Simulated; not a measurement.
# Y2Ru4Si4, r2SCAN: a self-consistent calculation at fixed positions

Program: an electronic-structure code (development build), plane waves with its own PAW datasets. The cell is a slab in vacuum. It was generated, and needn't be a real material.

## Input

Lengths are in Å, energies in eV and positions fractional. Keys for the starting density, mixing and convergence are left out.

```yaml
crystal:
  lattice:
    - [4.160837, 0.0, 0.0]
    - [2.522959, 5.153797, 0.0]
    - [0.0, 0.0, 15.643701]
  atoms:
    - { symbol: "Y", position: [0.00812, 0.026858, 0.006322] }
    - { symbol: "Y", position: [0.923071, 0.30491, 0.287091] }
    - { symbol: Ru, position: [0.209248, 0.695478, 0.210692] }
    - { symbol: Ru, position: [0.130809, 0.028364, 0.445886] }
    - { symbol: Ru, position: [0.683827, 0.633164, 0.092761] }
    - { symbol: Ru, position: [0.637454, 0.86937, 0.331374] }
    - { symbol: Si, position: [0.377347, 0.363627, 0.121097] }
    - { symbol: Si, position: [0.246773, 0.670031, 0.362647] }
    - { symbol: Si, position: [0.582709, 0.944356, 0.176162] }
    - { symbol: Si, position: [0.454359, 0.264539, 0.428611] }
kpoints:
  mp_grid: { grid: [5, 4, 1], shift: [0.0, 0.5, 0.0] }
magnetization:
  spin_polarized: false
scf:
  occupations: { method: cold, width: 0.077 }
  lower_state_search: "off"
hamiltonian:
  pseudopotentials: { kind: paw }
  xc: r2scan
basis:
  ecutwfc: 500
```

## Result

- Free energy: -33838.6862 eV per cell, -3383.8686 eV per atom (its zero depends on the PAW datasets)
- Energy extrapolated to zero smearing: -33838.6867 eV per cell
- Valence electrons: 102
- k-points at the start of the run: 10
- Spin: not polarised

Electrons near each atom are the smooth valence density's integral over a sphere (radii in Å: Y 1.40, Ru 1.40, Si 1.40). The spheres may overlap, only waves up to 11 Å⁻¹ are summed, and the values aren't ionic charges.

| Atom | Electrons |
|---|---|
| Y 1 | 8.65 |
| Y 2 | 8.88 |
| Ru 3 | 15.53 |
| Ru 4 | 15.29 |
| Ru 5 | 15.39 |
| Ru 6 | 15.45 |
| Si 7 | 3.79 |
| Si 8 | 4.12 |
| Si 9 | 4.19 |
| Si 10 | 3.60 |

Long-wave Fourier components of the smooth valence density, as its integral over the cell times exp(-iG·r), in electrons:

| h k l | d, Å | Re | Im |
|---|---|---|---|
| 0 0 1 | 15.644 | 1.09 | -64.2 |
| 0 0 2 | 7.822 | -2.71 | 4.56 |
| 0 0 3 | 5.215 | 5.84 | -14.7 |
| 0 1 0 | 5.154 | 13.0 | 19.7 |
| 0 1 1 | 4.895 | 1.83 | 8.25 |
| 0 1 -1 | 4.895 | -33.6 | 9.81 |
| 0 1 2 | 4.304 | 22.7 | 11.0 |
| 0 1 -2 | 4.304 | 4.02 | -31.7 |
| 1 1 0 | 3.965 | 6.00 | -16.8 |
| 0 0 4 | 3.911 | 1.38 | -1.45 |
| 1 1 1 | 3.844 | -3.10 | 1.80 |
| 1 1 -1 | 3.844 | 8.48 | 0.33 |
| 1 0 0 | 3.737 | 6.04 | -0.10 |
| 0 1 3 | 3.666 | 10.0 | -7.98 |

This state isn't known to be the ground state.
